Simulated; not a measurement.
# Sb8Cu4Pr4, a composed functional: a self-consistent calculation at fixed positions

Program: an electronic-structure code (development build), plane waves with its own PAW datasets. The cell is a slab in vacuum. It was generated, and needn't be a real material.

## Input

Lengths are in Å, energies in eV and positions fractional. Keys for the starting density, mixing and convergence are left out.

```yaml
crystal:
  lattice:
    - [4.387627, 0.0, 0.0]
    - [0.046109, 10.267829, 0.0]
    - [0.0, 0.0, 23.701679]
  atoms:
    - { symbol: Sb, position: [0.237126, 0.680034, 0.45509718] }
    - { symbol: Sb, position: [0.257397, 0.663855, 0.63272433] }
    - { symbol: Sb, position: [0.727589, 0.334338, 0.35862438] }
    - { symbol: Sb, position: [0.771004, 0.342115, 0.54687255] }
    - { symbol: Cu, position: [0.234325, 0.991987, 0.3643791] }
    - { symbol: Cu, position: [0.268402, 0.008348, 0.54036628] }
    - { symbol: Cu, position: [0.781224, 0.010023, 0.45468739] }
    - { symbol: Cu, position: [0.766743, 0.004798, 0.64137562] }
    - { symbol: Pr, position: [0.284824, 0.225099, 0.45479704] }
    - { symbol: Pr, position: [0.256587, 0.248373, 0.63311732] }
    - { symbol: Pr, position: [0.695188, 0.740849, 0.36867794] }
    - { symbol: Pr, position: [0.787827, 0.760221, 0.54647397] }
    - { symbol: Sb, position: [0.276135, 0.510556, 0.36065414] }
    - { symbol: Sb, position: [0.288605, 0.491581, 0.54953781] }
    - { symbol: Sb, position: [0.779886, 0.505427, 0.45976739] }
    - { symbol: Sb, position: [0.731255, 0.529124, 0.63137809] }
kpoints:
  mp_grid: { grid: [4, 2, 1], shift: [0.5, 0.0, 0.0] }
magnetization:
  spin_polarized: false
scf:
  occupations: { method: fermi_dirac }
  lower_state_search: "off"
hamiltonian:
  pseudopotentials: { kind: paw }
  xc: { exchange: rpbe, correlation: lyp }
efield:
  axis: 3
  dipole_correction: true
basis:
  ecutwfc: 420
```

## Result

- Free energy: -106177.5023 eV per cell, -6636.0939 eV per atom (its zero depends on the PAW datasets)
- Energy extrapolated to zero smearing: -106176.5083 eV per cell
- Valence electrons: 248
- k-points at the start of the run: 4
- Spin: not polarised

Electrons near each atom are the smooth valence density's integral over a sphere (radii in Å: Sb 1.40, Cu 1.40, Pr 1.40). The spheres may overlap, only waves up to 11 Å⁻¹ are summed, and the values aren't ionic charges.

| Atom | Electrons |
|---|---|
| Sb 1 | 13.42 |
| Sb 2 | 13.47 |
| Sb 3 | 13.15 |
| Sb 4 | 13.52 |
| Cu 5 | 18.11 |
| Cu 6 | 18.18 |
| Cu 7 | 18.18 |
| Cu 8 | 18.10 |
| Pr 9 | 10.45 |
| Pr 10 | 10.44 |
| Pr 11 | 10.48 |
| Pr 12 | 10.50 |
| Sb 13 | 13.28 |
| Sb 14 | 13.58 |
| Sb 15 | 13.41 |
| Sb 16 | 13.50 |

Long-wave Fourier components of the smooth valence density, as the integral over the cell of the density times exp(-iG·r), in electrons:

| h k l | d, Å | Re | Im |
|---|---|---|---|
| 0 0 1 | 23.702 | -198 | 0.05 |
| 0 0 2 | 11.851 | 84.3 | -1.06 |
| 0 1 0 | 10.268 | -8.56 | 2.50 |
| 0 1 1 | 9.422 | 5.62 | -2.25 |
| 0 1 -1 | 9.422 | 7.03 | -1.52 |
| 0 0 3 | 7.901 | 19.4 | 2.54 |
| 0 1 2 | 7.760 | -1.62 | 3.65 |
| 0 1 -2 | 7.760 | -1.10 | -3.43 |
| 0 1 3 | 6.261 | 0.02 | -6.05 |
| 0 1 -3 | 6.261 | -6.04 | 10.8 |
| 0 0 4 | 5.925 | -55.8 | -2.92 |
| 0 2 0 | 5.134 | 55.2 | -10.3 |
| 0 1 4 | 5.132 | -0.93 | 6.24 |
| 0 1 -4 | 5.132 | 11.1 | -14.9 |

This state isn't known to be the ground state. Spin polarisation was switched off, and a magnetic state may lie much lower.
